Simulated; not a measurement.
# Pb4Mg4Ba2, a composed functional: a self-consistent calculation at fixed positions

Program: an electronic-structure code (development build), plane waves with its own PAW datasets. The cell is strained, with displaced atoms. It was generated, and needn't be a real material.

## Input

Lengths are in Å, energies in eV and positions fractional. Keys for the starting density, mixing and convergence are left out.

```yaml
crystal:
  lattice:
    - [4.963093, 0.016242, -0.015803]
    - [0.016242, 4.966008, 0.036747]
    - [-0.038275, 0.089, 12.073054]
  atoms:
    - { symbol: Pb, position: [0.984083, 0.476839, 0.855434] }
    - { symbol: Pb, position: [0.513433, 0.984194, 0.112148] }
    - { symbol: Mg, position: [0.99523, 0.964221, 0.994635] }
    - { symbol: Mg, position: [0.492708, 0.486927, 0.015259] }
    - { symbol: Mg, position: [0.985874, 0.498859, 0.623964] }
    - { symbol: Mg, position: [0.517843, 0.977426, 0.380189] }
    - { symbol: Ba, position: [0.00219, 0.511242, 0.242879] }
    - { symbol: Ba, position: [0.513905, 0.029897, 0.743979] }
    - { symbol: Pb, position: [0.017787, 0.974906, 0.516023] }
    - { symbol: Pb, position: [0.508272, 0.473771, 0.503249] }
kpoints:
  mp_grid: { grid: [4, 4, 2], shift: [0.0, 0.5, 0.5] }
magnetization:
  spin_polarized: false
scf:
  occupations: { method: fermi_dirac, width: 0.0315 }
  lower_state_search: "off"
hamiltonian:
  pseudopotentials: { kind: paw }
  xc: { exchange: { pbe: 0.37, b88: 0.63 }, correlation: pbe }
basis:
  ecutwfc: 420
```

## Result

- Free energy: -67368.6901 eV per cell, -6736.8690 eV per atom (its zero depends on the PAW datasets)
- Energy extrapolated to zero smearing: -67368.6832 eV per cell
- Valence electrons: 116
- k-points at the start of the run: 16
- Spin: not polarised

Electrons near each atom are the smooth valence density's integral over a sphere (radii in Å: Pb 1.40, Mg 1.40, Ba 1.40). The spheres may overlap, only waves up to 11 Å⁻¹ are summed, and the values aren't ionic charges.

| Atom | Electrons |
|---|---|
| Pb 1 | 12.18 |
| Pb 2 | 12.25 |
| Mg 3 | 8.92 |
| Mg 4 | 8.94 |
| Mg 5 | 9.09 |
| Mg 6 | 8.91 |
| Ba 7 | 7.35 |
| Ba 8 | 7.37 |
| Pb 9 | 12.17 |
| Pb 10 | 12.17 |

Long-wave Fourier components of the smooth valence density, as its integral over the cell times exp(-iG·r), in electrons:

| h k l | d, Å | Re | Im |
|---|---|---|---|
| 0 0 1 | 12.072 | -2.82 | 3.12 |
| 0 0 2 | 6.036 | 26.0 | -5.34 |
| 0 1 0 | 4.965 | -0.26 | 1.02 |
| 1 0 0 | 4.963 | -0.04 | 3.42 |
| 0 1 1 | 4.616 | 4.94 | -12.4 |
| 1 0 -1 | 4.601 | -0.11 | -16.0 |
| 1 0 1 | 4.580 | -1.46 | 17.2 |
| 0 1 -1 | 4.569 | -3.10 | 13.2 |
| 0 0 3 | 4.024 | -6.74 | -2.84 |
| 0 1 2 | 3.863 | 5.05 | -0.01 |
| 1 0 -2 | 3.846 | -3.71 | -4.34 |
| 1 0 2 | 3.821 | -4.79 | 2.21 |
| 0 1 -2 | 3.807 | 2.96 | 4.17 |
| 1 1 0 | 3.522 | -8.57 | 2.62 |

This state isn't known to be the ground state.
